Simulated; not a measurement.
# Fe2V4O8, a composed functional: a self-consistent calculation at fixed positions

Program: an electronic-structure code (development build), plane waves with its own PAW datasets. The cell matches entry 9012329 of the Crystallography Open Database, at 1.046 times its volume per atom.

## Input

Lengths are in Å, energies in eV and positions fractional. Keys for the starting density, mixing and convergence are left out.

```yaml
crystal:
  lattice:
    - [0.0, 4.28983282, 4.28983282]
    - [4.28983282, 0.0, 4.28983282]
    - [4.28983282, 4.28983282, 0.0]
  atoms:
    - { symbol: Fe, position: [0.0, 0.0, 0.0] }
    - { symbol: Fe, position: [0.25, 0.25, 0.25] }
    - { symbol: V, position: [0.625, 0.625, 0.625] }
    - { symbol: V, position: [0.125, 0.625, 0.625] }
    - { symbol: V, position: [0.625, 0.625, 0.125] }
    - { symbol: V, position: [0.625, 0.125, 0.625] }
    - { symbol: O, position: [0.386, 0.386, 0.386] }
    - { symbol: O, position: [0.408, 0.864, 0.864] }
    - { symbol: O, position: [0.386, 0.386, 0.842] }
    - { symbol: O, position: [0.864, 0.408, 0.864] }
    - { symbol: O, position: [0.842, 0.386, 0.386] }
    - { symbol: O, position: [0.864, 0.864, 0.864] }
    - { symbol: O, position: [0.386, 0.842, 0.386] }
    - { symbol: O, position: [0.864, 0.864, 0.408] }
kpoints:
  mp_grid: { grid: [4, 4, 4], shift: [0.0, 0.0, 0.0] }
magnetization:
  spin_polarized: false
scf:
  occupations: { method: fermi_dirac }
  lower_state_search: "off"
hamiltonian:
  pseudopotentials: { kind: paw }
  xc: { exchange: r2scan, correlation: pbesol }
basis:
  ecutwfc: 500
```

## Result

- Free energy: -25225.3763 eV per cell, -1801.8126 eV per atom (its zero depends on the PAW datasets)
- Energy extrapolated to zero smearing: -25225.0531 eV per cell
- Valence electrons: 132
- k-points at the start of the run: 8
- Spin: not polarised

Electrons near each atom are the smooth valence density's integral over a sphere (radii in Å: Fe 1.40, V 1.40, O 0.95). The spheres may overlap, only waves up to 11 Å⁻¹ are summed, and the values aren't ionic charges.

| Atom | Electrons |
|---|---|
| Fe 1 | 15.58 |
| Fe 2 | 15.58 |
| V 3 | 12.55 |
| V 4 | 12.55 |
| V 5 | 12.55 |
| V 6 | 12.55 |
| O 7 | 5.75 |
| O 8 | 5.75 |
| O 9 | 5.75 |
| O 10 | 5.75 |
| O 11 | 5.75 |
| O 12 | 5.75 |
| O 13 | 5.75 |
| O 14 | 5.75 |

Long-wave Fourier components of the smooth valence density, as its integral over the cell times exp(-iG·r), in electrons:

| h k l | d, Å | Re | Im |
|---|---|---|---|
| 0 0 1 | 4.954 | -4.40 | 4.40 |
| 0 1 0 | 4.954 | -4.40 | 4.40 |
| 1 0 0 | 4.954 | -4.40 | 4.40 |
| 1 1 1 | 4.954 | -4.40 | -4.40 |
| 0 1 -1 | 3.033 | 23.6 | 0.00 |
| 1 0 -1 | 3.033 | 23.6 | 0.00 |
| 1 1 2 | 3.033 | 23.6 | 0.00 |
| 1 2 1 | 3.033 | 23.6 | 0.00 |
| 1 -1 0 | 3.033 | 23.6 | 0.00 |
| 2 1 1 | 3.033 | 23.6 | 0.00 |
| 0 1 2 | 2.587 | 20.0 | 20.0 |
| 0 2 1 | 2.587 | 20.0 | 20.0 |
| 1 0 2 | 2.587 | 20.0 | 20.0 |
| 1 1 -1 | 2.587 | 20.0 | -20.0 |

This state isn't known to be the ground state.
